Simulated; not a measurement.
# RbS2La, r2SCAN: a self-consistent calculation at fixed positions

Program: an electronic-structure code (development build), plane waves with its own PAW datasets. The cell is a crystal's, with a point defect. It was generated, and needn't be a real material.

## Input

Lengths are in Å, energies in eV and positions fractional. Keys for the starting density, mixing and convergence are left out.

```yaml
crystal:
  lattice:
    - [2.129823, 3.567013, -0.088297]
    - [-2.102301, 3.551124, -0.058059]
    - [-0.066547, -2.533036, 7.922517]
  atoms:
    - { symbol: Rb, position: [0.50322, 0.505833, 0.511951] }
    - { symbol: S, position: [0.228779, 0.233997, 0.691271] }
    - { symbol: S, position: [0.763495, 0.776709, 0.3097] }
    - { symbol: La, position: [0.003498, 0.993713, 0.998256] }
kpoints:
  mp_grid: { grid: [5, 5, 3], shift: [0.5, 0.0, 0.0] }
magnetization:
  spin_polarized: false
scf:
  occupations: { method: fermi_dirac }
  lower_state_search: "off"
hamiltonian:
  pseudopotentials: { kind: paw }
  xc: r2scan
basis:
  ecutwfc: 500
```

## Result

- Free energy: -11357.9364 eV per cell, -2839.4841 eV per atom (its zero depends on the PAW datasets)
- Energy extrapolated to zero smearing: -11357.9310 eV per cell
- Valence electrons: 32
- k-points at the start of the run: 38
- Spin: not polarised

Electrons near each atom are the smooth valence density's integral over a sphere (radii in Å: Rb 1.40, S 1.32, La 1.40). The spheres may overlap, only waves up to 11 Å⁻¹ are summed, and the values aren't ionic charges.

| Atom | Electrons |
|---|---|
| Rb 1 | 7.67 |
| S 2 | 5.24 |
| S 3 | 5.19 |
| La 4 | 7.96 |

Long-wave Fourier components of the smooth valence density, as the integral over the cell of the density times exp(-iG·r), in electrons:

| h k l | d, Å | Re | Im |
|---|---|---|---|
| 0 0 1 | 7.868 | -2.82 | 0.69 |
| 0 0 2 | 3.934 | 5.17 | -0.67 |
| 1 0 0 | 3.588 | 0.67 | -0.01 |
| 0 1 0 | 3.579 | 0.86 | 0.35 |
| 1 1 -1 | 3.538 | 0.82 | -0.05 |
| 1 0 -1 | 3.519 | 3.44 | -0.07 |
| 0 1 -1 | 3.474 | 3.38 | 0.53 |
| 1 1 0 | 3.368 | 3.33 | -0.13 |
| 1 1 -2 | 3.103 | 13.6 | 0.36 |
| 0 1 1 | 3.077 | 13.4 | -0.45 |
| 1 0 1 | 3.058 | 13.3 | -0.33 |
| 1 0 -2 | 2.934 | 2.63 | -0.60 |
| 0 1 -2 | 2.888 | 2.41 | -0.44 |
| 1 1 1 | 2.787 | 2.22 | 0.56 |

This state isn't known to be the ground state.
